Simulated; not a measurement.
# Nb5Pd4P4, PBE: a self-consistent calculation at fixed positions

Program: an electronic-structure code (development build), plane waves with its own PAW datasets. The cell is strained, with displaced atoms. It was generated, and needn't be a real material.

## Input

Lengths are in Å, energies in eV and positions fractional. Keys for the starting density, mixing and convergence are left out.

```yaml
crystal:
  lattice:
    - [-0.004586, 0.003389, 3.714382]
    - [5.211108, -5.246104, 1.845893]
    - [5.24898, 5.27939, -1.858886]
  atoms:
    - { symbol: Nb, position: [0.965501, 0.013437, 0.994541] }
    - { symbol: Nb, position: [0.378189, 0.976011, 0.690226] }
    - { symbol: Nb, position: [0.272746, 0.321026, 0.952087] }
    - { symbol: Nb, position: [0.626876, 0.057018, 0.310608] }
    - { symbol: Nb, position: [0.749022, 0.693171, 0.046694] }
    - { symbol: Pd, position: [0.123801, 0.274477, 0.532879] }
    - { symbol: Pd, position: [0.386191, 0.474043, 0.307377] }
    - { symbol: Pd, position: [0.902701, 0.708416, 0.489901] }
    - { symbol: Pd, position: [0.604358, 0.532492, 0.689681] }
    - { symbol: P, position: [0.21147, 0.865705, 0.314427] }
    - { symbol: P, position: [0.159953, 0.655236, 0.816792] }
    - { symbol: P, position: [0.823323, 0.174121, 0.724032] }
    - { symbol: P, position: [0.918843, 0.304963, 0.163974] }
kpoints:
  mp_grid: { grid: [5, 3, 3], shift: [0.0, 0.0, 0.0] }
magnetization:
  spin_polarized: false
scf:
  occupations: { method: methfessel_paxton, width: 0.1915 }
  lower_state_search: "off"
hamiltonian:
  pseudopotentials: { kind: paw }
  xc: pbe
basis:
  ecutwfc: 420
```

## Result

- Free energy: -53681.8860 eV per cell, -4129.3758 eV per atom (its zero depends on the PAW datasets)
- Energy extrapolated to zero smearing: -53681.8862 eV per cell
- Valence electrons: 157
- k-points at the start of the run: 23
- Spin: not polarised

Electrons near each atom are the smooth valence density's integral over a sphere (radii in Å: Nb 1.40, Pd 1.40, P 1.39). The spheres may overlap, only waves up to 11 Å⁻¹ are summed, and the values aren't ionic charges.

| Atom | Electrons |
|---|---|
| Nb 1 | 11.63 |
| Nb 2 | 11.54 |
| Nb 3 | 11.53 |
| Nb 4 | 11.52 |
| Nb 5 | 11.27 |
| Pd 6 | 17.56 |
| Pd 7 | 17.39 |
| Pd 8 | 17.44 |
| Pd 9 | 17.71 |
| P 10 | 5.08 |
| P 11 | 5.27 |
| P 12 | 5.42 |
| P 13 | 5.09 |

Long-wave Fourier components of the smooth valence density, as its integral over the cell times exp(-iG·r), in electrons:

| h k l | d, Å | Re | Im |
|---|---|---|---|
| 0 0 1 | 7.444 | -18.4 | 3.27 |
| 0 1 0 | 7.397 | -13.9 | -3.66 |
| 0 1 -1 | 5.264 | 10.4 | -0.29 |
| 0 1 1 | 5.230 | 9.59 | -1.80 |
| 0 0 2 | 3.722 | 8.80 | -2.57 |
| 0 2 0 | 3.699 | 7.02 | -7.39 |
| 1 0 0 | 3.505 | 0.15 | -1.34 |
| 1 0 -1 | 3.503 | -0.97 | 3.08 |
| 1 1 -1 | 3.501 | -15.2 | 3.18 |
| 1 1 0 | 3.498 | -12.0 | 3.17 |
| 0 1 -2 | 3.334 | 2.55 | 0.53 |
| 0 2 -1 | 3.321 | 1.58 | 3.60 |
| 0 1 2 | 3.316 | 6.43 | 2.56 |
| 0 2 1 | 3.304 | 10.2 | 2.27 |

This state isn't known to be the ground state.
